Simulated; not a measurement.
# Ge2Zr2Se2, r2SCAN: a self-consistent calculation at fixed positions

Program: an electronic-structure code (development build), plane waves with its own PAW datasets. The cell is strained, with displaced atoms. It was generated, and needn't be a real material.

## Input

Lengths are in Å, energies in eV and positions fractional. Keys for the starting density, mixing and convergence are left out.

```yaml
crystal:
  lattice:
    - [3.685888, -0.006329, 0.003074]
    - [-0.006329, 3.660873, -0.000633]
    - [0.006863, -0.001414, 8.244904]
  atoms:
    - { symbol: Ge, position: [0.997955, 0.006802, 0.979671] }
    - { symbol: Ge, position: [0.485722, 0.504003, 0.988936] }
    - { symbol: Zr, position: [0.970185, 0.482901, 0.25723] }
    - { symbol: Zr, position: [0.49651, 0.995789, 0.71647] }
    - { symbol: Se, position: [0.975837, 0.561522, 0.639748] }
    - { symbol: Se, position: [0.394745, 0.977946, 0.399464] }
kpoints:
  mp_grid: { grid: [5, 5, 3], shift: [0.0, 0.5, 0.0] }
magnetization:
  spin_polarized: false
scf:
  occupations: { method: cold, width: 0.1256 }
  lower_state_search: "off"
hamiltonian:
  pseudopotentials: { kind: paw }
  xc: r2scan
basis:
  ecutwfc: 500
```

## Result

- Free energy: -27957.8364 eV per cell, -4659.6394 eV per atom (its zero depends on the PAW datasets)
- Energy extrapolated to zero smearing: -27957.8364 eV per cell
- Valence electrons: 84
- k-points at the start of the run: 38
- Spin: not polarised

Electrons near each atom are the smooth valence density's integral over a sphere (radii in Å: Ge 1.40, Zr 1.40, Se 1.40). The spheres may overlap, only waves up to 11 Å⁻¹ are summed, and the values aren't ionic charges.

| Atom | Electrons |
|---|---|
| Ge 1 | 13.26 |
| Ge 2 | 13.25 |
| Zr 3 | 9.93 |
| Zr 4 | 10.20 |
| Se 5 | 15.41 |
| Se 6 | 15.30 |

Long-wave Fourier components of the smooth valence density, as its integral over the cell times exp(-iG·r), in electrons:

| h k l | d, Å | Re | Im |
|---|---|---|---|
| 0 0 1 | 8.245 | 1.75 | 5.08 |
| 0 0 2 | 4.122 | 8.44 | 1.49 |
| 1 0 0 | 3.686 | 2.31 | -5.33 |
| 0 1 0 | 3.661 | 0.88 | 5.55 |
| 1 0 1 | 3.367 | -3.10 | 5.76 |
| 1 0 -1 | 3.363 | 5.36 | 1.97 |
| 0 1 -1 | 3.346 | -0.26 | -2.84 |
| 0 1 1 | 3.345 | -6.90 | -5.81 |
| 1 0 2 | 2.750 | 2.77 | -17.9 |
| 0 0 3 | 2.748 | 33.4 | 1.45 |
| 1 0 -2 | 2.745 | -12.4 | 10.4 |
| 0 1 -2 | 2.738 | 2.30 | -17.6 |
| 0 1 2 | 2.737 | 7.64 | 17.5 |
| 1 -1 0 | 2.602 | -9.09 | -8.83 |

This state isn't known to be the ground state.
